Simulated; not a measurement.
# SiSrF6, a composed functional: a self-consistent calculation at fixed positions

Program: an electronic-structure code (development build), plane waves with its own PAW datasets. The cell is a known structure type with other elements put in, at an estimated volume. It was generated, and needn't be a real material.

## Input

Lengths are in Å, energies in eV and positions fractional. Keys for the starting density, mixing and convergence are left out.

```yaml
crystal:
  lattice:
    - [4.728941, 0.0, 0.0]
    - [-0.65569, 4.683264, 0.0]
    - [-0.65569, -0.753883, 4.622186]
  atoms:
    - { symbol: Si, position: [0.0, 0.0, 0.0] }
    - { symbol: Sr, position: [0.5, 0.5, 0.5] }
    - { symbol: F, position: [0.746, 0.746, 0.085] }
    - { symbol: F, position: [0.085, 0.746, 0.746] }
    - { symbol: F, position: [0.746, 0.085, 0.746] }
    - { symbol: F, position: [0.254, 0.254, 0.915] }
    - { symbol: F, position: [0.254, 0.915, 0.254] }
    - { symbol: F, position: [0.915, 0.254, 0.254] }
kpoints:
  mp_grid: { grid: [4, 4, 4], shift: [0.5, 0.5, 0.5] }
magnetization:
  spin_polarized: false
scf:
  occupations: { method: fermi_dirac }
  lower_state_search: "off"
hamiltonian:
  pseudopotentials: { kind: paw }
  xc: { exchange: rpw86, correlation: lda }
basis:
  ecutwfc: 420
```

## Result

- Free energy: -9245.8572 eV per cell, -1155.7322 eV per atom (its zero depends on the PAW datasets)
- Energy extrapolated to zero smearing: -9245.8572 eV per cell
- Valence electrons: 56
- k-points at the start of the run: 10
- Spin: not polarised

Electrons near each atom are the smooth valence density's integral over a sphere (radii in Å: Si 1.40, Sr 1.40, F 0.96). The spheres may overlap, only waves up to 11 Å⁻¹ are summed, and the values aren't ionic charges.

| Atom | Electrons |
|---|---|
| Si 1 | 7.52 |
| Sr 2 | 7.87 |
| F 3 | 6.82 |
| F 4 | 6.82 |
| F 5 | 6.82 |
| F 6 | 6.82 |
| F 7 | 6.82 |
| F 8 | 6.82 |

Long-wave Fourier components of the smooth valence density, as the integral over the cell of the density times exp(-iG·r), in electrons:

| h k l | d, Å | Re | Im |
|---|---|---|---|
| 0 1 0 | 4.622 | 5.65 | 0.00 |
| 1 0 0 | 4.622 | 5.65 | 0.00 |
| 0 0 1 | 4.622 | 5.65 | 0.00 |
| 0 1 -1 | 3.568 | 5.97 | 0.00 |
| 1 0 -1 | 3.568 | 5.97 | 0.00 |
| 1 -1 0 | 3.568 | 5.97 | 0.00 |
| 0 1 1 | 3.033 | 5.23 | 0.00 |
| 1 0 1 | 3.033 | 5.23 | 0.00 |
| 1 1 0 | 3.033 | 5.23 | 0.00 |
| 1 1 -1 | 2.825 | 5.80 | 0.00 |
| 1 -1 1 | 2.825 | 5.80 | 0.00 |
| 1 -1 -1 | 2.825 | 5.80 | 0.00 |
| 1 1 1 | 2.321 | -27.7 | 0.00 |
| 0 2 0 | 2.311 | -10.5 | 0.00 |

This state isn't known to be the ground state.
